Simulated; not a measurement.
# Ti10B4Si2, PBE: a self-consistent calculation at fixed positions

Program: an electronic-structure code (development build), plane waves with its own PAW datasets. The cell is a known structure type with other elements put in, at an estimated volume. It was generated, and needn't be a real material.

## Input

Lengths are in Å, energies in eV and positions fractional. Keys for the starting density, mixing and convergence are left out.

```yaml
crystal:
  lattice:
    - [0.0, 5.980074, 0.0]
    - [5.980074, 0.0, 0.0]
    - [2.990037, 2.990037, -5.496991]
  atoms:
    - { symbol: Ti, position: [0.8041, 0.3041, 0.7224] }
    - { symbol: Ti, position: [0.3041, 0.4735, 0.7224] }
    - { symbol: Ti, position: [0.4735, 0.9735, 0.7224] }
    - { symbol: Ti, position: [0.9735, 0.8041, 0.7224] }
    - { symbol: Ti, position: [0.6959, 0.5265, 0.2776] }
    - { symbol: Ti, position: [0.1959, 0.6959, 0.2776] }
    - { symbol: Ti, position: [0.0265, 0.1959, 0.2776] }
    - { symbol: Ti, position: [0.5265, 0.0265, 0.2776] }
    - { symbol: Ti, position: [0.0, 0.0, 0.0] }
    - { symbol: Ti, position: [0.5, 0.5, 0.0] }
    - { symbol: B, position: [0.875, 0.375, 0.0] }
    - { symbol: B, position: [0.375, 0.125, 0.0] }
    - { symbol: B, position: [0.125, 0.625, 0.0] }
    - { symbol: B, position: [0.625, 0.875, 0.0] }
    - { symbol: Si, position: [0.25, 0.25, 0.5] }
    - { symbol: Si, position: [0.75, 0.75, 0.5] }
kpoints:
  mp_grid: { grid: [4, 4, 4], shift: [0.0, 0.0, 0.0] }
magnetization:
  spin_polarized: false
scf:
  occupations: { method: fermi_dirac }
  lower_state_search: "off"
hamiltonian:
  pseudopotentials: { kind: paw }
  xc: pbe
basis:
  ecutwfc: 420
```

## Result

- Free energy: -26900.9988 eV per cell, -1681.3124 eV per atom (its zero depends on the PAW datasets)
- Energy extrapolated to zero smearing: -26900.6623 eV per cell
- Valence electrons: 140
- k-points at the start of the run: 13
- Spin: not polarised

Electrons near each atom are the smooth valence density's integral over a sphere (radii in Å: Ti 1.40, B 1.15, Si 1.40). The spheres may overlap, only waves up to 11 Å⁻¹ are summed, and the values aren't ionic charges.

| Atom | Electrons |
|---|---|
| Ti 1 | 11.28 |
| Ti 2 | 11.28 |
| Ti 3 | 11.28 |
| Ti 4 | 11.28 |
| Ti 5 | 11.28 |
| Ti 6 | 11.28 |
| Ti 7 | 11.28 |
| Ti 8 | 11.28 |
| Ti 9 | 11.47 |
| Ti 10 | 11.47 |
| B 11 | 3.03 |
| B 12 | 3.03 |
| B 13 | 3.03 |
| B 14 | 3.03 |
| Si 15 | 3.97 |
| Si 16 | 3.97 |

Long-wave Fourier components of the smooth valence density, as its integral over the cell times exp(-iG·r), in electrons:

| h k l | d, Å | Re | Im |
|---|---|---|---|
| 0 0 1 | 5.497 | 10.5 | 0.00 |
| 1 1 1 | 4.229 | -0.30 | 0.00 |
| 1 -1 0 | 4.229 | -0.30 | 0.00 |
| 1 1 0 | 3.352 | 12.4 | 0.00 |
| 1 1 2 | 3.352 | 12.4 | 0.00 |
| 1 -1 1 | 3.352 | 12.4 | 0.00 |
| 1 -1 -1 | 3.352 | 12.4 | 0.00 |
| 0 2 1 | 2.990 | -11.7 | 0.00 |
| 2 0 1 | 2.990 | -11.7 | 0.00 |
| 0 0 2 | 2.748 | -30.7 | 0.00 |
| 0 2 0 | 2.627 | 15.9 | 0.00 |
| 0 2 2 | 2.627 | 15.9 | 0.00 |
| 2 0 0 | 2.627 | 15.9 | 0.00 |
| 2 0 2 | 2.627 | 15.9 | 0.00 |

This state isn't known to be the ground state.
